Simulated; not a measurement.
# Si5P20, r2SCAN: a self-consistent calculation at fixed positions

Program: an electronic-structure code (development build), plane waves with its own PAW datasets. The cell is a slab in vacuum. It was generated, and needn't be a real material.

## Input

Lengths are in Å, energies in eV and positions fractional. Keys for the starting density, mixing and convergence are left out.

```yaml
crystal:
  lattice:
    - [5.564051, 0.0, 0.0]
    - [-1.680428, 5.000433, 0.0]
    - [0.0, 0.0, 32.171625]
  atoms:
    - { symbol: Si, position: [0.921768, 0.933358, 0.023639] }
    - { symbol: Si, position: [0.456472, 0.469929, 0.152188] }
    - { symbol: Si, position: [0.951959, 0.979966, 0.286632] }
    - { symbol: Si, position: [0.494647, 0.481915, 0.419866] }
    - { symbol: Si, position: [0.009079, 0.012299, 0.551909] }
    - { symbol: P, position: [0.102427, 0.105211, 0.066142] }
    - { symbol: P, position: [0.639234, 0.620355, 0.200634] }
    - { symbol: P, position: [0.114102, 0.120288, 0.3304] }
    - { symbol: P, position: [0.682318, 0.675815, 0.464386] }
    - { symbol: P, position: [0.180583, 0.216441, 0.599002] }
    - { symbol: P, position: [0.921635, 0.601483, 0.027683] }
    - { symbol: P, position: [0.450042, 0.094804, 0.158394] }
    - { symbol: P, position: [0.971468, 0.636081, 0.287333] }
    - { symbol: P, position: [0.499214, 0.136647, 0.418901] }
    - { symbol: P, position: [0.997802, 0.67852, 0.553999] }
    - { symbol: P, position: [0.556497, 0.901128, 0.027329] }
    - { symbol: P, position: [0.094445, 0.441505, 0.154544] }
    - { symbol: P, position: [0.607268, 0.968268, 0.284973] }
    - { symbol: P, position: [0.142438, 0.516015, 0.419671] }
    - { symbol: P, position: [0.671622, 0.033336, 0.549307] }
    - { symbol: P, position: [0.603701, 0.611802, 0.107855] }
    - { symbol: P, position: [0.109587, 0.129282, 0.241927] }
    - { symbol: P, position: [0.655167, 0.661823, 0.37158] }
    - { symbol: P, position: [0.195046, 0.190987, 0.509134] }
    - { symbol: P, position: [0.682754, 0.707445, 0.634316] }
kpoints:
  mp_grid: { grid: [4, 4, 1], shift: [0.5, 0.5, 0.0] }
magnetization:
  spin_polarized: false
scf:
  occupations: { method: fermi_dirac }
  lower_state_search: "off"
hamiltonian:
  pseudopotentials: { kind: paw }
  xc: r2scan
basis:
  ecutwfc: 500
```

## Result

- Free energy: -18316.0482 eV per cell, -732.6419 eV per atom (its zero depends on the PAW datasets)
- Energy extrapolated to zero smearing: -18315.7255 eV per cell
- Valence electrons: 120
- k-points at the start of the run: 8
- Spin: not polarised

Electrons near each atom are the smooth valence density's integral over a sphere (radii in Å: Si 1.40, P 1.39). The spheres may overlap, only waves up to 11 Å⁻¹ are summed, and the values aren't ionic charges.

| Atom | Electrons |
|---|---|
| Si 1 | 5.25 |
| Si 2 | 5.80 |
| Si 3 | 6.41 |
| Si 4 | 5.63 |
| Si 5 | 6.07 |
| P 6 | 4.61 |
| P 7 | 4.42 |
| P 8 | 4.69 |
| P 9 | 4.43 |
| P 10 | 4.33 |
| P 11 | 4.65 |
| P 12 | 4.30 |
| P 13 | 4.48 |
| P 14 | 4.51 |
| P 15 | 4.63 |
| P 16 | 4.32 |
| P 17 | 4.30 |
| P 18 | 4.40 |
| P 19 | 4.24 |
| P 20 | 4.36 |
| P 21 | 4.73 |
| P 22 | 4.64 |
| P 23 | 4.42 |
| P 24 | 4.58 |
| P 25 | 3.69 |

Long-wave Fourier components of the smooth valence density, as its integral over the cell times exp(-iG·r), in electrons:

| h k l | d, Å | Re | Im |
|---|---|---|---|
| 0 0 1 | 32.172 | -19.7 | -46.5 |
| 0 0 2 | 16.086 | 16.4 | -18.2 |
| 0 0 3 | 10.724 | -0.98 | -0.17 |
| 0 0 4 | 8.043 | 0.43 | -14.1 |
| 0 0 5 | 6.434 | 8.42 | -3.17 |
| 0 0 6 | 5.362 | -2.28 | -1.98 |
| 1 0 0 | 5.274 | 3.94 | 5.16 |
| 1 0 1 | 5.205 | -1.19 | 2.86 |
| 1 0 -1 | 5.205 | -1.41 | -0.74 |
| 1 0 2 | 5.012 | 1.06 | -0.06 |
| 1 0 -2 | 5.012 | 1.47 | 2.71 |
| 0 1 0 | 5.000 | 4.09 | 5.02 |
| 0 1 1 | 4.941 | -1.07 | 4.00 |
| 0 1 -1 | 4.941 | -1.14 | 1.35 |

This state isn't known to be the ground state.
